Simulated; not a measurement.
# Ag6Sb2S6, a composed functional: a self-consistent calculation at fixed positions

Program: an electronic-structure code (development build), plane waves with its own PAW datasets. The cell matches entry 9009266 of the Crystallography Open Database, at 1.047 times its volume per atom.

## Input

Lengths are in Å, energies in eV and positions fractional. Keys for the starting density, mixing and convergence are left out.

```yaml
crystal:
  lattice:
    - [5.605594, 3.236387, 2.951741]
    - [-5.605594, 3.236387, 2.951741]
    - [0.0, -6.472785, 2.951741]
  atoms:
    - { symbol: Ag, position: [0.4626, 0.2724, 0.9124] }
    - { symbol: Ag, position: [0.9124, 0.4626, 0.2724] }
    - { symbol: Ag, position: [0.2724, 0.9124, 0.4626] }
    - { symbol: Ag, position: [0.4124, 0.7724, 0.9626] }
    - { symbol: Ag, position: [0.7724, 0.9626, 0.4124] }
    - { symbol: Ag, position: [0.9626, 0.4124, 0.7724] }
    - { symbol: Sb, position: [0.0, 0.0, 0.0] }
    - { symbol: Sb, position: [0.5, 0.5, 0.5] }
    - { symbol: S, position: [0.5774, 0.236, 0.2546] }
    - { symbol: S, position: [0.2546, 0.5774, 0.236] }
    - { symbol: S, position: [0.236, 0.2546, 0.5774] }
    - { symbol: S, position: [0.7546, 0.736, 0.0774] }
    - { symbol: S, position: [0.736, 0.0774, 0.7546] }
    - { symbol: S, position: [0.0774, 0.7546, 0.736] }
kpoints:
  mp_grid: { grid: [3, 3, 3], shift: [0.0, 0.0, 0.0] }
magnetization:
  spin_polarized: false
scf:
  occupations: { method: gaussian, width: 0.0154 }
  lower_state_search: "off"
hamiltonian:
  pseudopotentials: { kind: paw }
  xc: { exchange: { slater: 0.72, rpw86: 0.28 }, correlation: lyp }
basis:
  ecutwfc: 420
```

## Result

- Free energy: -62722.9339 eV per cell, -4480.2096 eV per atom (its zero depends on the PAW datasets)
- Energy extrapolated to zero smearing: -62722.9339 eV per cell
- Valence electrons: 180
- k-points at the start of the run: 6
- Spin: not polarised

Electrons near each atom are the smooth valence density's integral over a sphere (radii in Å: Ag 1.40, Sb 1.40, S 1.32). The spheres may overlap, only waves up to 11 Å⁻¹ are summed, and the values aren't ionic charges.

| Atom | Electrons |
|---|---|
| Ag 1 | 17.98 |
| Ag 2 | 17.98 |
| Ag 3 | 17.98 |
| Ag 4 | 17.98 |
| Ag 5 | 17.98 |
| Ag 6 | 17.98 |
| Sb 7 | 13.02 |
| Sb 8 | 13.02 |
| S 9 | 5.28 |
| S 10 | 5.28 |
| S 11 | 5.28 |
| S 12 | 5.28 |
| S 13 | 5.28 |
| S 14 | 5.28 |

Long-wave Fourier components of the smooth valence density, as its integral over the cell times exp(-iG·r), in electrons:

| h k l | d, Å | Re | Im |
|---|---|---|---|
| 1 0 -1 | 5.606 | -15.8 | 0.00 |
| 0 1 -1 | 5.606 | -15.8 | 0.00 |
| 1 -1 0 | 5.606 | -15.8 | 0.00 |
| 1 1 0 | 4.029 | 8.42 | -5.73 |
| 1 0 1 | 4.029 | 8.42 | -5.73 |
| 0 1 1 | 4.029 | 8.42 | -5.73 |
| 2 0 -1 | 3.390 | 36.8 | -13.4 |
| 2 -1 0 | 3.390 | -36.8 | 13.4 |
| 0 1 -2 | 3.390 | 36.8 | 13.4 |
| 0 2 -1 | 3.390 | -36.8 | 13.4 |
| 1 0 -2 | 3.390 | -36.8 | -13.4 |
| 1 -2 0 | 3.390 | 36.8 | 13.4 |
| 2 0 0 | 3.271 | 20.5 | 37.9 |
| 0 0 2 | 3.271 | 20.5 | 37.9 |

This state isn't known to be the ground state.
